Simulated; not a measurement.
# YKS2, a composed functional: a self-consistent calculation at fixed positions

Program: an electronic-structure code (development build), plane waves with its own PAW datasets. The cell is a known structure type with other elements put in, at an estimated volume. It was generated, and needn't be a real material.

## Input

Lengths are in Å, energies in eV and positions fractional. Keys for the starting density, mixing and convergence are left out.

```yaml
crystal:
  lattice:
    - [4.218363, 0.0, 0.0]
    - [-2.109181, 3.653213, 0.0]
    - [-2.109181, 1.217738, 7.053679]
  atoms:
    - { symbol: "Y", position: [0.5, 0.5, 0.5] }
    - { symbol: K, position: [0.0, 0.0, 0.0] }
    - { symbol: S, position: [0.2426, 0.7574, 0.7278] }
    - { symbol: S, position: [0.7574, 0.2426, 0.2722] }
kpoints:
  mp_grid: { grid: [3, 3, 2], shift: [0, 0, 0] }
magnetization:
  spin_polarized: false
scf:
  occupations: { method: fermi_dirac, width: 0.0646 }
hamiltonian:
  pseudopotentials: { kind: paw }
  xc: { exchange: pbe, correlation: pbe, exx: { coeff: 0.25 } }
basis:
  ecutwfc: 420
```

## Result

The hybrid ran on the mesh above. Its free energy and density were then corrected to a 5×5×3 mesh, by adding the change that a PBE run showed between the two meshes.

- Free energy: -7203.1201 eV per cell, -1800.7800 eV per atom (its zero depends on the PAW datasets)
- Valence electrons: 32
- k-points at the start of the run: 8
- Spin: not polarised

Electrons near each atom are the smooth valence density's integral over a sphere (radii in Å: Y 1.40, K 1.40, S 1.32). The spheres may overlap, only waves up to 11 Å⁻¹ are summed, and the values aren't ionic charges.

| Atom | Electrons |
|---|---|
| Y 1 | 8.58 |
| K 2 | 7.88 |
| S 3 | 5.34 |
| S 4 | 5.34 |

Long-wave Fourier components of the smooth valence density, as its integral over the cell times exp(-iG·r), in electrons:

| h k l | d, Å | Re | Im |
|---|---|---|---|
| 0 0 1 | 7.054 | -2.79 | 0.00 |
| 1 0 0 | 3.600 | 0.05 | 0.00 |
| 1 -1 -1 | 3.600 | 0.05 | 0.00 |
| 0 1 0 | 3.600 | 0.05 | 0.00 |
| 0 0 2 | 3.527 | 5.26 | 0.00 |
| 1 0 -1 | 3.453 | 4.94 | 0.00 |
| 0 1 1 | 3.453 | 4.94 | 0.00 |
| 1 -1 0 | 3.453 | 4.95 | 0.00 |
| 0 1 -1 | 3.006 | 15.6 | 0.00 |
| 1 0 1 | 3.006 | 15.6 | 0.00 |
| 1 -1 -2 | 3.006 | 15.6 | 0.00 |
| 0 1 2 | 2.765 | 1.07 | 0.00 |
| 1 0 -2 | 2.765 | 1.07 | 0.00 |
| 1 -1 1 | 2.765 | 1.07 | 0.00 |

This state isn't known to be the ground state.
